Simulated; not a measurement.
# TiGe2, a composed functional: a self-consistent calculation at fixed positions

Program: an electronic-structure code (development build), plane waves with its own PAW datasets. The cell is a known structure type with other elements put in, at an estimated volume. It was generated, and needn't be a real material.

## Input

Lengths are in Å, energies in eV and positions fractional. Keys for the starting density, mixing and convergence are left out.

```yaml
crystal:
  lattice:
    - [0.0, 3.245949, 0.0]
    - [3.245949, 0.0, 0.0]
    - [1.622974, 1.622974, -4.360521]
  atoms:
    - { symbol: Ti, position: [0.0, 0.0, 0.0], spin: 1.0 }
    - { symbol: Ge, position: [0.333, 0.333, 0.334] }
    - { symbol: Ge, position: [0.667, 0.667, 0.666] }
kpoints:
  mp_grid: { grid: [4, 4, 3], shift: [0, 0, 0] }
magnetization:
  spin_polarized: true
scf:
  occupations: { method: fermi_dirac, width: 0.1052 }
hamiltonian:
  pseudopotentials: { kind: paw }
  xc: { exchange: pbe, correlation: pbe, exx: { coeff: 0.284 } }
basis:
  ecutwfc: 420
```

## Result

The hybrid ran on the mesh above. Its free energy and density were then corrected to a 6×6×4 mesh, by adding the change that a PBE run showed between the two meshes.

- Free energy: -11091.7220 eV per cell, -3697.2407 eV per atom (its zero depends on the PAW datasets)
- Valence electrons: 40
- k-points at the start of the run: 17
- Spin: collinear
- Total spin moment of the cell: about 0.2 μB

Electrons near each atom are the smooth valence density's integral over a sphere (radii in Å: Ti 1.40, Ge 1.40). The spheres may overlap, only waves up to 11 Å⁻¹ are summed, and the values aren't ionic charges. The spin moments are the program's own, from other spheres that don't overlap.

| Atom | Electrons | Spin moment, μB |
|---|---|---|
| Ti 1 | 11.06 | 0.09 |
| Ge 2 | 13.17 | 0.03 |
| Ge 3 | 13.17 | 0.03 |

Long-wave Fourier components of the smooth valence density, as its integral over the cell times exp(-iG·r), in electrons:

| h k l | d, Å | Re | Im |
|---|---|---|---|
| 0 0 1 | 4.361 | -2.32 | 0.00 |
| 0 1 0 | 3.042 | -2.37 | 0.00 |
| 0 1 1 | 3.042 | -2.36 | 0.00 |
| 1 0 0 | 3.042 | -2.37 | 0.00 |
| 1 0 1 | 3.042 | -2.36 | 0.00 |
| 1 1 1 | 2.295 | 21.7 | 0.00 |
| 1 -1 0 | 2.295 | 21.7 | 0.00 |
| 0 0 2 | 2.180 | -2.46 | 0.00 |
| 0 1 -1 | 2.166 | 20.7 | 0.00 |
| 1 0 -1 | 2.166 | 20.7 | 0.00 |
| 0 1 2 | 2.166 | 20.7 | 0.00 |
| 1 0 2 | 2.166 | 20.7 | 0.00 |
| 1 1 0 | 2.031 | -2.64 | 0.00 |
| 1 -1 1 | 2.031 | -2.62 | 0.00 |

This state isn't known to be the ground state.
